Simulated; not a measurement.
# CeP, PBE: a self-consistent calculation at fixed positions

Program: an electronic-structure code (development build), plane waves with its own PAW datasets. The cell is a known structure type with other elements put in, then strained and with its atoms displaced. It was generated, and needn't be a real material.

## Input

Lengths are in Å, energies in eV and positions fractional. Keys for the starting density, mixing and convergence are left out.

```yaml
crystal:
  lattice:
    - [0.083125, 2.929191, 2.79005]
    - [3.02791, -0.016124, 2.889299]
    - [3.082745, 3.083276, -0.070959]
  atoms:
    - { symbol: Ce, position: [0.051223, 0.954031, 0.99892] }
    - { symbol: P, position: [0.544941, 0.539713, 0.476899] }
kpoints:
  mp_grid: { grid: [6, 5, 5], shift: [0.5, 0.5, 0.5] }
magnetization:
  spin_polarized: false
scf:
  occupations: { method: fermi_dirac }
  lower_state_search: "off"
hamiltonian:
  pseudopotentials: { kind: paw }
  xc: pbe
basis:
  ecutwfc: 420
```

## Result

- Free energy: -7334.0289 eV per cell, -3667.0144 eV per atom (its zero depends on the PAW datasets)
- Energy extrapolated to zero smearing: -7333.9214 eV per cell
- Valence electrons: 17
- k-points at the start of the run: 75
- Spin: not polarised

Electrons near each atom are the smooth valence density's integral over a sphere (radii in Å: Ce 1.40, P 1.39). The spheres may overlap, only waves up to 11 Å⁻¹ are summed, and the values aren't ionic charges.

| Atom | Electrons |
|---|---|
| Ce 1 | 9.32 |
| P 2 | 4.58 |

Long-wave Fourier components of the smooth valence density, as the integral over the cell of the density times exp(-iG·r), in electrons:

| h k l | d, Å | Re | Im |
|---|---|---|---|
| 0 0 1 | 3.530 | 3.31 | -0.34 |
| 0 1 0 | 3.450 | 3.06 | 2.24 |
| 1 1 1 | 3.417 | 3.36 | 0.78 |
| 1 0 0 | 3.295 | 2.88 | -1.05 |
| 0 1 1 | 3.011 | 6.22 | 1.12 |
| 1 0 1 | 3.008 | 6.19 | -1.66 |
| 1 1 0 | 2.872 | 5.55 | -1.00 |
| 1 1 2 | 2.179 | 2.68 | -0.18 |
| 0 1 -1 | 2.140 | 2.35 | 0.35 |
| 1 2 1 | 2.090 | 2.08 | 0.22 |
| 1 -1 0 | 2.081 | 1.91 | -1.04 |
| 1 0 -1 | 2.066 | 1.97 | -0.73 |
| 2 1 1 | 2.019 | 1.72 | -0.74 |
| 1 0 2 | 1.859 | 0.94 | -0.33 |

This state isn't known to be the ground state. Spin polarisation was switched off, and a magnetic state may lie much lower.
